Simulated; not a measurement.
# TmSm3Sb4Ag4, a composed functional: a self-consistent calculation at fixed positions

Program: an electronic-structure code (development build), plane waves with its own PAW datasets. The cell is a crystal's, with a point defect. It was generated, and needn't be a real material.

## Input

Lengths are in Å, energies in eV and positions fractional. Keys for the starting density, mixing and convergence are left out.

```yaml
crystal:
  lattice:
    - [7.581865, 0.004688, 0.099156]
    - [0.002791, 4.802603, 0.030472]
    - [0.107968, 0.05572, 8.744747]
  atoms:
    - { symbol: Tm, position: [0.015759, 0.348629, 0.716702] }
    - { symbol: Sm, position: [0.477041, 0.76136, 0.190302] }
    - { symbol: Sm, position: [0.472532, 0.238309, 0.806373] }
    - { symbol: Sm, position: [0.981304, 0.772788, 0.29536] }
    - { symbol: Sb, position: [0.234379, 0.253847, 0.39482] }
    - { symbol: Sb, position: [0.258377, 0.778825, 0.89666] }
    - { symbol: Sb, position: [0.735523, 0.25171, 0.128753] }
    - { symbol: Sb, position: [0.741825, 0.76933, 0.571022] }
    - { symbol: Ag, position: [0.153134, 0.277598, 0.061239] }
    - { symbol: Ag, position: [0.387091, 0.738474, 0.589921] }
    - { symbol: Ag, position: [0.676377, 0.258637, 0.445424] }
    - { symbol: Ag, position: [0.874186, 0.795123, 0.919009] }
kpoints:
  mp_grid: { grid: [3, 4, 2], shift: [0.0, 0.5, 0.0] }
magnetization:
  spin_polarized: false
scf:
  occupations: { method: fermi_dirac }
  lower_state_search: standard
hamiltonian:
  pseudopotentials: { kind: paw }
  xc: { exchange: r2scan, correlation: pbe }
basis:
  ecutwfc: 500
```

## Result

- Free energy: -94093.4903 eV per cell, -7841.1242 eV per atom (its zero depends on the PAW datasets)
- Valence electrons: 207
- Spin: not polarised

Electrons near each atom are the smooth valence density's integral over a sphere (radii in Å: Tm 1.40, Sm 1.40, Sb 1.40, Ag 1.40). The spheres may overlap, only waves up to 11 Å⁻¹ are summed, and the values aren't ionic charges.

| Atom | Electrons |
|---|---|
| Tm 1 | 20.81 |
| Sm 2 | 13.69 |
| Sm 3 | 13.75 |
| Sm 4 | 13.71 |
| Sb 5 | 13.16 |
| Sb 6 | 13.33 |
| Sb 7 | 13.20 |
| Sb 8 | 13.29 |
| Ag 9 | 18.05 |
| Ag 10 | 18.08 |
| Ag 11 | 18.12 |
| Ag 12 | 17.99 |

Long-wave Fourier components of the smooth valence density, as its integral over the cell times exp(-iG·r), in electrons:

| h k l | d, Å | Re | Im |
|---|---|---|---|
| 0 0 1 | 8.742 | -0.82 | 8.66 |
| 1 0 0 | 7.580 | 7.19 | -2.54 |
| 1 0 1 | 5.800 | 25.6 | -7.20 |
| 1 0 -1 | 5.656 | 10.9 | -15.9 |
| 0 1 0 | 4.802 | -4.84 | -4.43 |
| 0 0 2 | 4.371 | 6.55 | -1.71 |
| 0 1 1 | 4.232 | -0.51 | -6.77 |
| 0 1 -1 | 4.187 | 12.3 | 7.60 |
| 1 1 0 | 4.059 | -10.5 | -2.59 |
| 1 -1 0 | 4.055 | -5.63 | 13.7 |
| 1 0 2 | 3.829 | -3.85 | 16.3 |
| 2 0 0 | 3.790 | -5.99 | 5.37 |
| 1 0 -2 | 3.746 | -11.9 | -2.87 |
| 1 1 1 | 3.716 | -0.60 | -4.97 |

This state isn't known to be the ground state.
